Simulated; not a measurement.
# Ag4Ca2, PBE: a self-consistent calculation at fixed positions

Program: an electronic-structure code (development build), plane waves with its own PAW datasets. The cell is a known structure type with other elements put in, then strained and with its atoms displaced. It was generated, and needn't be a real material.

## Input

Lengths are in Å, energies in eV and positions fractional. Keys for the starting density, mixing and convergence are left out.

```yaml
crystal:
  lattice:
    - [-2.293648, 3.661341, 3.88565]
    - [4.624105, 0.017112, 0.005747]
    - [2.320591, 3.799987, -3.997108]
  atoms:
    - { symbol: Ag, position: [0.292059, 0.230268, 0.904806] }
    - { symbol: Ag, position: [0.58386, 0.146491, 0.277824] }
    - { symbol: Ag, position: [0.803209, 0.884418, 0.110251] }
    - { symbol: Ag, position: [0.379209, 0.778004, 0.755942] }
    - { symbol: Ca, position: [0.769643, 0.592302, 0.702032] }
    - { symbol: Ca, position: [0.164973, 0.418219, 0.275758] }
kpoints:
  mp_grid: { grid: [4, 5, 3], shift: [0.0, 0.0, 0.5] }
magnetization:
  spin_polarized: false
scf:
  occupations: { method: cold, width: 0.0516 }
  lower_state_search: "off"
hamiltonian:
  pseudopotentials: { kind: paw }
  xc: pbe
basis:
  ecutwfc: 420
```

## Result

- Free energy: -33995.7123 eV per cell, -5665.9521 eV per atom (its zero depends on the PAW datasets)
- Energy extrapolated to zero smearing: -33995.7123 eV per cell
- Valence electrons: 96
- k-points at the start of the run: 31
- Spin: not polarised

Electrons near each atom are the smooth valence density's integral over a sphere (radii in Å: Ag 1.40, Ca 1.40). The spheres may overlap, only waves up to 11 Å⁻¹ are summed, and the values aren't ionic charges.

| Atom | Electrons |
|---|---|
| Ag 1 | 18.46 |
| Ag 2 | 18.19 |
| Ag 3 | 18.12 |
| Ag 4 | 18.38 |
| Ca 5 | 8.44 |
| Ca 6 | 8.43 |

Long-wave Fourier components of the smooth valence density, as the integral over the cell of the density times exp(-iG·r), in electrons:

| h k l | d, Å | Re | Im |
|---|---|---|---|
| 0 0 1 | 5.503 | 20.7 | -1.29 |
| 1 0 0 | 5.338 | -20.2 | -2.35 |
| 0 1 0 | 3.994 | 13.0 | -1.70 |
| 1 -1 -1 | 3.984 | 16.6 | -1.06 |
| 0 1 1 | 3.943 | -7.26 | -14.5 |
| 1 0 -1 | 3.943 | -20.8 | 2.27 |
| 1 -1 0 | 3.917 | 3.87 | 5.46 |
| 1 0 1 | 3.729 | 23.5 | -9.57 |
| 1 -1 -2 | 2.808 | 17.4 | 1.33 |
| 0 1 -1 | 2.804 | 23.6 | 7.58 |
| 1 1 0 | 2.769 | -19.0 | 13.1 |
| 2 -1 -1 | 2.754 | -22.0 | 2.79 |
| 0 1 2 | 2.753 | 24.6 | -9.20 |
| 0 0 2 | 2.751 | -25.6 | 3.00 |

This state isn't known to be the ground state.
